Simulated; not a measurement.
# Pt4Tl8, a composed functional: a self-consistent calculation at fixed positions

Program: an electronic-structure code (development build), plane waves with its own PAW datasets. The cell is a slab in vacuum. It was generated, and needn't be a real material.

## Input

Lengths are in Å, energies in eV and positions fractional. Keys for the starting density, mixing and convergence are left out.

```yaml
crystal:
  lattice:
    - [5.568582, 0.0, 0.0]
    - [2.756641, -4.837045, 0.0]
    - [0.0, 0.0, 22.345868]
  atoms:
    - { symbol: Pt, position: [0.979121, 0.194997, 0.020304] }
    - { symbol: Pt, position: [0.004017, 0.7073, 0.228368] }
    - { symbol: Pt, position: [0.988271, 0.700756, 0.013149] }
    - { symbol: Pt, position: [0.962639, 0.230597, 0.231429] }
    - { symbol: Tl, position: [0.506932, 0.20819, 0.199321] }
    - { symbol: Tl, position: [0.494329, 0.734986, 0.408922] }
    - { symbol: Tl, position: [0.16449, 0.858786, 0.12498] }
    - { symbol: Tl, position: [0.196581, 0.341721, 0.335689] }
    - { symbol: Tl, position: [0.527759, 0.208466, 0.056492] }
    - { symbol: Tl, position: [0.478181, 0.701792, 0.277475] }
    - { symbol: Tl, position: [0.819342, 0.526234, 0.138058] }
    - { symbol: Tl, position: [0.791854, 0.071372, 0.339127] }
kpoints:
  mp_grid: { grid: [4, 4, 1], shift: [0.0, 0.0, 0.0] }
magnetization:
  spin_polarized: false
scf:
  occupations: { method: fermi_dirac, width: 0.0422 }
  lower_state_search: "off"
hamiltonian:
  pseudopotentials: { kind: paw }
  xc: { exchange: r2scan, correlation: pbe }
basis:
  ecutwfc: 500
```

## Result

- Free energy: -141790.0988 eV per cell, -11815.8416 eV per atom (its zero depends on the PAW datasets)
- Energy extrapolated to zero smearing: -141790.0800 eV per cell
- Valence electrons: 176
- k-points at the start of the run: 10
- Spin: not polarised

Electrons near each atom are the smooth valence density's integral over a sphere (radii in Å: Pt 1.40, Tl 1.40). The spheres may overlap, only waves up to 11 Å⁻¹ are summed, and the values aren't ionic charges.

| Atom | Electrons |
|---|---|
| Pt 1 | 16.88 |
| Pt 2 | 17.10 |
| Pt 3 | 16.80 |
| Pt 4 | 17.17 |
| Tl 5 | 11.38 |
| Tl 6 | 11.20 |
| Tl 7 | 11.31 |
| Tl 8 | 11.31 |
| Tl 9 | 11.27 |
| Tl 10 | 11.36 |
| Tl 11 | 11.41 |
| Tl 12 | 11.30 |

Long-wave Fourier components of the smooth valence density, as its integral over the cell times exp(-iG·r), in electrons:

| h k l | d, Å | Re | Im |
|---|---|---|---|
| 0 0 1 | 22.346 | 47.0 | -116 |
| 0 0 2 | 11.173 | -19.9 | -18.3 |
| 0 0 3 | 7.449 | 27.7 | -0.18 |
| 0 0 4 | 5.587 | 28.1 | -10.6 |
| 1 0 0 | 4.838 | 34.0 | 7.19 |
| 0 1 0 | 4.837 | -0.37 | -3.29 |
| 1 1 0 | 4.814 | 6.41 | 2.04 |
| 1 0 1 | 4.729 | 37.1 | -10.7 |
| 1 0 -1 | 4.729 | 29.7 | 20.8 |
| 0 1 1 | 4.728 | -2.14 | -6.21 |
| 0 1 -1 | 4.728 | 3.60 | -10.2 |
| 1 1 1 | 4.706 | 2.40 | 7.00 |
| 1 1 -1 | 4.706 | 3.35 | 15.7 |
| 0 0 5 | 4.469 | 33.2 | -22.1 |

This state isn't known to be the ground state.
